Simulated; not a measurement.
# F12Ta2Ag, r2SCAN: a self-consistent calculation at fixed positions

Program: an electronic-structure code (development build), plane waves with its own PAW datasets. The cell is strained, with displaced atoms. It was generated, and needn't be a real material.

## Input

Lengths are in Å, energies in eV and positions fractional. Keys for the starting density, mixing and convergence are left out.

```yaml
crystal:
  lattice:
    - [9.045121, -0.109508, -0.03314]
    - [-1.393824, 2.790802, 4.439315]
    - [-0.123932, -2.678919, 4.548749]
  atoms:
    - { symbol: F, position: [0.128184, 0.730347, 0.245267] }
    - { symbol: F, position: [0.868556, 0.263412, 0.755425] }
    - { symbol: F, position: [0.202152, 0.285211, 0.627194] }
    - { symbol: F, position: [0.798382, 0.702309, 0.376264] }
    - { symbol: F, position: [0.437974, 0.734577, 0.28217] }
    - { symbol: F, position: [0.566538, 0.269299, 0.706462] }
    - { symbol: F, position: [0.369687, 0.274863, 0.195531] }
    - { symbol: F, position: [0.625929, 0.728924, 0.794455] }
    - { symbol: F, position: [0.082937, 0.256143, 0.195071] }
    - { symbol: F, position: [0.921325, 0.741355, 0.820057] }
    - { symbol: Ta, position: [0.27243, 0.519904, 0.216384] }
    - { symbol: Ta, position: [0.732373, 0.485208, 0.780419] }
    - { symbol: F, position: [0.274268, 0.727223, 0.823243] }
    - { symbol: F, position: [0.719073, 0.265738, 0.170189] }
    - { symbol: Ag, position: [0.006854, 0.996843, 0.989689] }
kpoints:
  mp_grid: { grid: [2, 4, 4], shift: [0.0, 0.5, 0.5] }
magnetization:
  spin_polarized: false
scf:
  occupations: { method: fermi_dirac }
  lower_state_search: "off"
hamiltonian:
  pseudopotentials: { kind: paw }
  xc: r2scan
total_charge: 1
basis:
  ecutwfc: 500
```

## Result

- Free energy: -37221.4585 eV per cell, -2481.4306 eV per atom (its zero depends on the PAW datasets)
- Energy extrapolated to zero smearing: -37221.3781 eV per cell
- Valence electrons: 128
- k-points at the start of the run: 16
- Spin: not polarised

Electrons near each atom are the smooth valence density's integral over a sphere (radii in Å: F 0.96, Ta 1.40, Ag 1.40). The spheres may overlap, only waves up to 11 Å⁻¹ are summed, and the values aren't ionic charges.

| Atom | Electrons |
|---|---|
| F 1 | 6.73 |
| F 2 | 6.72 |
| F 3 | 6.73 |
| F 4 | 6.73 |
| F 5 | 6.79 |
| F 6 | 6.77 |
| F 7 | 6.76 |
| F 8 | 6.74 |
| F 9 | 6.74 |
| F 10 | 6.77 |
| Ta 11 | 12.40 |
| Ta 12 | 12.33 |
| F 13 | 6.74 |
| F 14 | 6.75 |
| Ag 15 | 17.88 |

Long-wave Fourier components of the smooth valence density, as its integral over the cell times exp(-iG·r), in electrons:

| h k l | d, Å | Re | Im |
|---|---|---|---|
| 1 0 0 | 8.662 | 15.6 | -0.77 |
| 1 -1 0 | 4.691 | 16.4 | -1.13 |
| 0 0 1 | 4.684 | 22.0 | 1.03 |
| 0 1 0 | 4.641 | -12.4 | 0.41 |
| 0 1 1 | 4.491 | 13.2 | 1.83 |
| 1 0 1 | 4.335 | -9.79 | 0.18 |
| 2 0 0 | 4.331 | -9.86 | -1.72 |
| 1 -1 -1 | 4.293 | -8.52 | -1.50 |
| 1 0 -1 | 3.935 | 38.6 | -2.04 |
| 2 -1 0 | 3.750 | 37.8 | -2.93 |
| 1 1 1 | 3.739 | 37.2 | 1.92 |
| 1 1 0 | 3.674 | 17.5 | -0.28 |
| 2 -1 -1 | 3.417 | 18.9 | -2.41 |
| 2 0 1 | 3.380 | 15.8 | -0.03 |

This state isn't known to be the ground state.
